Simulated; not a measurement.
# Ag2As2Mg2, PBE: a self-consistent calculation at fixed positions

Program: an electronic-structure code (development build), plane waves with its own PAW datasets. The cell is a known structure type with other elements put in, at an estimated volume. It was generated, and needn't be a real material.

## Input

Lengths are in Å, energies in eV and positions fractional. Keys for the starting density, mixing and convergence are left out.

```yaml
crystal:
  lattice:
    - [4.148519, 0.0, 0.0]
    - [0.0, 4.148519, 0.0]
    - [0.0, 0.0, 6.533316]
  atoms:
    - { symbol: Ag, position: [0.0, 0.0, 0.0] }
    - { symbol: Ag, position: [0.5, 0.5, 0.0] }
    - { symbol: As, position: [0.5, 0.0, 0.665] }
    - { symbol: As, position: [0.0, 0.5, 0.335] }
    - { symbol: Mg, position: [0.5, 0.0, 0.25] }
    - { symbol: Mg, position: [0.0, 0.5, 0.75] }
kpoints:
  mp_grid: { grid: [4, 4, 3], shift: [0.0, 0.0, 0.0] }
magnetization:
  spin_polarized: false
scf:
  occupations: { method: fermi_dirac }
  lower_state_search: "off"
hamiltonian:
  pseudopotentials: { kind: paw }
  xc: pbe
basis:
  ecutwfc: 420
```

## Result

- Free energy: -28741.1969 eV per cell, -4790.1995 eV per atom (its zero depends on the PAW datasets)
- Energy extrapolated to zero smearing: -28741.1745 eV per cell
- Valence electrons: 88
- k-points at the start of the run: 12
- Spin: not polarised

Electrons near each atom are the smooth valence density's integral over a sphere (radii in Å: Ag 1.40, As 1.40, Mg 1.40). The spheres may overlap, only waves up to 11 Å⁻¹ are summed, and the values aren't ionic charges.

| Atom | Electrons |
|---|---|
| Ag 1 | 18.21 |
| Ag 2 | 18.21 |
| As 3 | 13.91 |
| As 4 | 13.91 |
| Mg 5 | 9.10 |
| Mg 6 | 9.10 |

Long-wave Fourier components of the smooth valence density, as the integral over the cell of the density times exp(-iG·r), in electrons:

| h k l | d, Å | Re | Im |
|---|---|---|---|
| 0 0 1 | 6.533 | 20.6 | 0.00 |
| 0 1 1 | 3.502 | 0.00 | 3.92 |
| 0 1 -1 | 3.502 | 0.00 | -3.92 |
| 1 0 1 | 3.502 | 0.00 | -3.92 |
| 1 0 -1 | 3.502 | 0.00 | 3.92 |
| 0 0 2 | 3.267 | 1.76 | 0.00 |
| 1 1 0 | 2.933 | -8.89 | 0.00 |
| 1 -1 0 | 2.933 | -8.89 | 0.00 |
| 1 1 1 | 2.676 | 32.4 | 0.00 |
| 1 1 -1 | 2.676 | 32.4 | 0.00 |
| 1 -1 1 | 2.676 | 32.4 | 0.00 |
| 1 -1 -1 | 2.676 | 32.4 | 0.00 |
| 0 1 2 | 2.567 | 0.00 | -15.8 |
| 0 1 -2 | 2.567 | 0.00 | 15.8 |

This state isn't known to be the ground state.
